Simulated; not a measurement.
# O2MnNa, a composed functional: a self-consistent calculation at fixed positions

Program: an electronic-structure code (development build), plane waves with its own PAW datasets. The cell is a known structure type with other elements put in, at an estimated volume. It was generated, and needn't be a real material.

## Input

Lengths are in Å, energies in eV and positions fractional. Keys for the starting density, mixing and convergence are left out.

```yaml
crystal:
  lattice:
    - [0.0, 2.875043, 0.0]
    - [2.679018, -1.437522, 0.0]
    - [-0.711061, 1.437522, -5.263541]
  atoms:
    - { symbol: O, position: [0.278, 0.761, 0.205] }
    - { symbol: O, position: [0.722, 0.239, 0.795] }
    - { symbol: Mn, position: [0.0, 0.0, 0.0], spin: 4.5 }
    - { symbol: Na, position: [0.5, 0.5, 0.5] }
kpoints:
  mp_grid: { grid: [7, 7, 4], shift: [0, 0, 0] }
magnetization:
  spin_polarized: true
scf:
  occupations: { method: fermi_dirac }
hamiltonian:
  pseudopotentials: { kind: paw }
  xc:
    exchange: pbe
    correlation: pbe
    exx: { coeff: 0.363, omega: 0.314 }
basis:
  ecutwfc: 420
```

## Result

- Free energy: -6521.2047 eV per cell, -1630.3012 eV per atom (its zero depends on the PAW datasets)
- Energy extrapolated to zero smearing: -6521.2047 eV per cell
- Valence electrons: 36
- k-points at the start of the run: 99
- Spin: collinear
- Total spin moment of the cell: about 4.0 μB

Electrons near each atom are the smooth valence density's integral over a sphere (radii in Å: O 0.95, Mn 1.40, Na 1.40). The spheres may overlap, only waves up to 11 Å⁻¹ are summed, and the values aren't ionic charges. The spin moments are the program's own, from other spheres that don't overlap.

| Atom | Electrons | Spin moment, μB |
|---|---|---|
| O 1 | 5.80 | 0.06 |
| O 2 | 5.80 | 0.06 |
| Mn 3 | 14.94 | 3.41 |
| Na 4 | 8.61 | 0.00 |

Long-wave Fourier components of the smooth valence density, as its integral over the cell times exp(-iG·r), in electrons:

| h k l | d, Å | Re | Im |
|---|---|---|---|
| 0 0 1 | 5.263 | 8.05 | 0.00 |
| 0 1 0 | 2.655 | 3.67 | 0.00 |
| 0 0 2 | 2.632 | 8.67 | 0.00 |
| 0 1 -1 | 2.509 | 7.77 | 0.00 |
| 1 0 0 | 2.495 | 1.51 | 0.00 |
| 1 -1 1 | 2.495 | 1.51 | 0.00 |
| 1 -1 0 | 2.424 | 7.25 | 0.00 |
| 1 0 1 | 2.424 | 7.25 | 0.00 |
| 0 1 1 | 2.252 | 21.0 | 0.00 |
| 1 0 -1 | 2.116 | 19.4 | 0.00 |
| 1 -1 2 | 2.116 | 19.4 | 0.00 |
| 0 1 -2 | 2.008 | -1.42 | 0.00 |
| 1 0 2 | 1.992 | -0.15 | 0.00 |
| 1 -1 -1 | 1.992 | -0.15 | 0.00 |

This state isn't known to be the ground state.
